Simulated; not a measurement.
# Na4Pb2Pd4, PBE: a self-consistent calculation at fixed positions

Program: an electronic-structure code (development build), plane waves with its own PAW datasets. The cell is a known structure type with other elements put in, then strained and with its atoms displaced. It was generated, and needn't be a real material.

## Input

Lengths are in Å, energies in eV and positions fractional. Keys for the starting density, mixing and convergence are left out.

```yaml
crystal:
  lattice:
    - [7.379391, -0.03895, -0.022025]
    - [-0.03895, 7.336579, -0.000429]
    - [-0.010347, -0.000202, 3.55105]
  atoms:
    - { symbol: Na, position: [0.170878, 0.682497, 0.506922] }
    - { symbol: Na, position: [0.307409, 0.175715, 0.468141] }
    - { symbol: Na, position: [0.817231, 0.313651, 0.486673] }
    - { symbol: Na, position: [0.691972, 0.841737, 0.584863] }
    - { symbol: Pb, position: [0.98715, 0.993992, 0.001081] }
    - { symbol: Pb, position: [0.468652, 0.518306, 0.979686] }
    - { symbol: Pd, position: [0.399816, 0.870212, 0.951008] }
    - { symbol: Pd, position: [0.094618, 0.360761, 0.956908] }
    - { symbol: Pd, position: [0.635533, 0.122745, 0.057418] }
    - { symbol: Pd, position: [0.853715, 0.625503, 0.967441] }
kpoints:
  mp_grid: { grid: [3, 3, 5], shift: [0.5, 0.0, 0.0] }
magnetization:
  spin_polarized: false
scf:
  occupations: { method: fermi_dirac }
  lower_state_search: "off"
hamiltonian:
  pseudopotentials: { kind: paw }
  xc: pbe
basis:
  ecutwfc: 420
```

## Result

- Free energy: -57649.4168 eV per cell, -5764.9417 eV per atom (its zero depends on the PAW datasets)
- Energy extrapolated to zero smearing: -57649.3495 eV per cell
- Valence electrons: 136
- k-points at the start of the run: 23
- Spin: not polarised

Electrons near each atom are the smooth valence density's integral over a sphere (radii in Å: Na 1.40, Pb 1.40, Pd 1.40). The spheres may overlap, only waves up to 11 Å⁻¹ are summed, and the values aren't ionic charges.

| Atom | Electrons |
|---|---|
| Na 1 | 8.50 |
| Na 2 | 8.49 |
| Na 3 | 8.63 |
| Na 4 | 8.74 |
| Pb 5 | 12.11 |
| Pb 6 | 12.07 |
| Pd 7 | 17.32 |
| Pd 8 | 17.28 |
| Pd 9 | 17.31 |
| Pd 10 | 17.26 |

Long-wave Fourier components of the smooth valence density, as its integral over the cell times exp(-iG·r), in electrons:

| h k l | d, Å | Re | Im |
|---|---|---|---|
| 1 0 0 | 7.379 | 1.16 | 5.51 |
| 0 1 0 | 7.336 | 2.64 | 0.90 |
| 1 -1 0 | 5.230 | -14.4 | 8.25 |
| 1 1 0 | 5.175 | -14.9 | -2.67 |
| 2 0 0 | 3.689 | 1.53 | 4.16 |
| 0 2 0 | 3.668 | -2.24 | -1.02 |
| 0 0 1 | 3.551 | 40.4 | 8.49 |
| 2 -1 0 | 3.310 | 16.9 | -4.04 |
| 1 -2 0 | 3.299 | -16.0 | -0.58 |
| 2 1 0 | 3.282 | -17.7 | -3.38 |
| 1 2 0 | 3.271 | 10.1 | 4.30 |
| 1 0 -1 | 3.207 | -3.08 | 2.18 |
| 0 1 -1 | 3.196 | 9.57 | 6.36 |
| 0 1 1 | 3.196 | -10.4 | -1.81 |

This state isn't known to be the ground state.
